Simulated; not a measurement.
# La4Ni2O8, PBEsol: a self-consistent calculation at fixed positions

Program: an electronic-structure code (development build), plane waves with its own PAW datasets. The cell matches entry 1006131 of the Crystallography Open Database, at 1.042 times its volume per atom.

## Input

Lengths are in Å, energies in eV and positions fractional. Keys for the starting density, mixing and convergence are left out.

```yaml
crystal:
  lattice:
    - [-2.75340472, 0.0, 6.32952621]
    - [0.0, -5.6034148, 0.0]
    - [2.75340472, 0.0, 6.32952621]
  atoms:
    - { symbol: La, position: [0.3637, 0.01, 0.3637] }
    - { symbol: La, position: [0.8637, 0.49, 0.8637] }
    - { symbol: La, position: [0.6363, 0.99, 0.6363] }
    - { symbol: La, position: [0.1363, 0.51, 0.1363] }
    - { symbol: Ni, position: [0.0, 0.0, 0.0] }
    - { symbol: Ni, position: [0.5, 0.5, 0.5] }
    - { symbol: O, position: [0.741, 0.75, 0.241] }
    - { symbol: O, position: [0.759, 0.25, 0.259] }
    - { symbol: O, position: [0.259, 0.25, 0.759] }
    - { symbol: O, position: [0.241, 0.75, 0.741] }
    - { symbol: O, position: [0.1783, 0.956, 0.1783] }
    - { symbol: O, position: [0.6783, 0.544, 0.6783] }
    - { symbol: O, position: [0.8217, 0.044, 0.8217] }
    - { symbol: O, position: [0.3217, 0.456, 0.3217] }
kpoints:
  mp_grid: { grid: [4, 3, 4], shift: [0.5, 0.0, 0.5] }
magnetization:
  spin_polarized: false
scf:
  occupations: { method: fermi_dirac }
  lower_state_search: "off"
hamiltonian:
  pseudopotentials: { kind: paw }
  xc: pbesol
basis:
  ecutwfc: 420
```

## Result

- Free energy: -40758.0679 eV per cell, -2911.2906 eV per atom (its zero depends on the PAW datasets)
- Energy extrapolated to zero smearing: -40757.9815 eV per cell
- Valence electrons: 128
- k-points at the start of the run: 12
- Spin: not polarised

Electrons near each atom are the smooth valence density's integral over a sphere (radii in Å: La 1.40, Ni 1.38, O 0.95). The spheres may overlap, only waves up to 11 Å⁻¹ are summed, and the values aren't ionic charges.

| Atom | Electrons |
|---|---|
| La 1 | 8.20 |
| La 2 | 8.20 |
| La 3 | 8.20 |
| La 4 | 8.20 |
| Ni 5 | 18.10 |
| Ni 6 | 18.10 |
| O 7 | 5.68 |
| O 8 | 5.68 |
| O 9 | 5.68 |
| O 10 | 5.68 |
| O 11 | 5.57 |
| O 12 | 5.57 |
| O 13 | 5.57 |
| O 14 | 5.57 |

Long-wave Fourier components of the smooth valence density, as its integral over the cell times exp(-iG·r), in electrons:

| h k l | d, Å | Re | Im |
|---|---|---|---|
| 1 0 1 | 6.330 | 37.1 | 0.00 |
| 1 1 1 | 4.196 | 3.76 | 0.00 |
| 1 -1 1 | 4.196 | -3.76 | 0.00 |
| 0 1 1 | 3.751 | 23.6 | 0.00 |
| 0 1 -1 | 3.751 | 23.6 | 0.00 |
| 1 1 0 | 3.751 | 23.6 | 0.00 |
| 1 -1 0 | 3.751 | 23.6 | 0.00 |
| 2 0 2 | 3.165 | 24.7 | 0.00 |
| 1 1 2 | 2.875 | 22.6 | 0.00 |
| 1 -1 2 | 2.875 | 22.6 | 0.00 |
| 2 1 1 | 2.875 | 22.6 | 0.00 |
| 2 -1 1 | 2.875 | 22.6 | 0.00 |
| 0 2 0 | 2.802 | 38.0 | 0.00 |
| 2 1 2 | 2.756 | -8.68 | 0.00 |

This state isn't known to be the ground state.
